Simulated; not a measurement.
# BaPt2C2O8, PBE: a self-consistent calculation at fixed positions

Program: an electronic-structure code (development build), plane waves with its own PAW datasets. The cell is disordered. It was generated, and needn't be a real material.

## Input

Lengths are in Å, energies in eV and positions fractional. Keys for the starting density, mixing and convergence are left out.

```yaml
crystal:
  lattice:
    - [5.655182, 1.855675, -0.292059]
    - [-0.100098, 6.365517, -0.863995]
    - [1.573459, -0.519894, 4.518257]
  atoms:
    - { symbol: Ba, position: [0.159293, 0.597005, 0.977232] }
    - { symbol: Pt, position: [0.647755, 0.061205, 0.402613] }
    - { symbol: Pt, position: [0.641539, 0.811546, 0.806523] }
    - { symbol: C, position: [0.661267, 0.43773, 0.544145] }
    - { symbol: C, position: [0.089125, 0.12421, 0.451718] }
    - { symbol: O, position: [0.016819, 0.129917, 0.999951] }
    - { symbol: O, position: [0.447406, 0.808664, 0.281738] }
    - { symbol: O, position: [0.983731, 0.449784, 0.486459] }
    - { symbol: O, position: [0.845831, 0.359501, 0.810674] }
    - { symbol: O, position: [0.325725, 0.337377, 0.346219] }
    - { symbol: O, position: [0.727599, 0.14546, 0.915136] }
    - { symbol: O, position: [0.57999, 0.445444, 0.176861] }
    - { symbol: O, position: [0.303783, 0.009577, 0.673292] }
kpoints:
  mp_grid: { grid: [4, 3, 4], shift: [0.5, 0.5, 0.0] }
magnetization:
  spin_polarized: false
scf:
  occupations: { method: fermi_dirac }
  lower_state_search: "off"
hamiltonian:
  pseudopotentials: { kind: paw }
  xc: pbe
basis:
  ecutwfc: 420
```

## Result

- Free energy: -36001.6150 eV per cell, -2769.3550 eV per atom (its zero depends on the PAW datasets)
- Energy extrapolated to zero smearing: -36001.4753 eV per cell
- Valence electrons: 102
- k-points at the start of the run: 24
- Spin: not polarised

Electrons near each atom are the smooth valence density's integral over a sphere (radii in Å: Ba 1.40, Pt 1.40, C 1.06, O 0.95). The spheres may overlap, only waves up to 11 Å⁻¹ are summed, and the values aren't ionic charges.

| Atom | Electrons |
|---|---|
| Ba 1 | 7.35 |
| Pt 2 | 16.68 |
| Pt 3 | 16.71 |
| C 4 | 3.23 |
| C 5 | 3.04 |
| O 6 | 5.30 |
| O 7 | 5.38 |
| O 8 | 5.42 |
| O 9 | 5.40 |
| O 10 | 5.39 |
| O 11 | 5.34 |
| O 12 | 5.31 |
| O 13 | 5.37 |

Long-wave Fourier components of the smooth valence density, as its integral over the cell times exp(-iG·r), in electrons:

| h k l | d, Å | Re | Im |
|---|---|---|---|
| 0 1 0 | 5.782 | 11.4 | -6.95 |
| 1 0 0 | 5.373 | -15.0 | 19.8 |
| 1 1 0 | 4.978 | -10.6 | -2.71 |
| 0 0 1 | 4.418 | -4.20 | 3.35 |
| 0 1 -1 | 4.256 | 4.28 | 4.98 |
| 1 0 1 | 4.139 | -2.08 | 7.04 |
| 1 -1 1 | 3.399 | 4.96 | 4.85 |
| 1 -1 0 | 3.356 | -11.4 | 18.2 |
| 1 1 1 | 3.333 | 23.4 | -12.2 |
| 1 1 -1 | 3.277 | -2.24 | 5.24 |
| 1 2 0 | 3.073 | 0.25 | -10.8 |
| 0 1 1 | 3.056 | -11.5 | 9.42 |
| 1 0 -1 | 2.970 | 13.4 | -4.34 |
| 0 2 -1 | 2.899 | -8.24 | 3.12 |

This state isn't known to be the ground state.
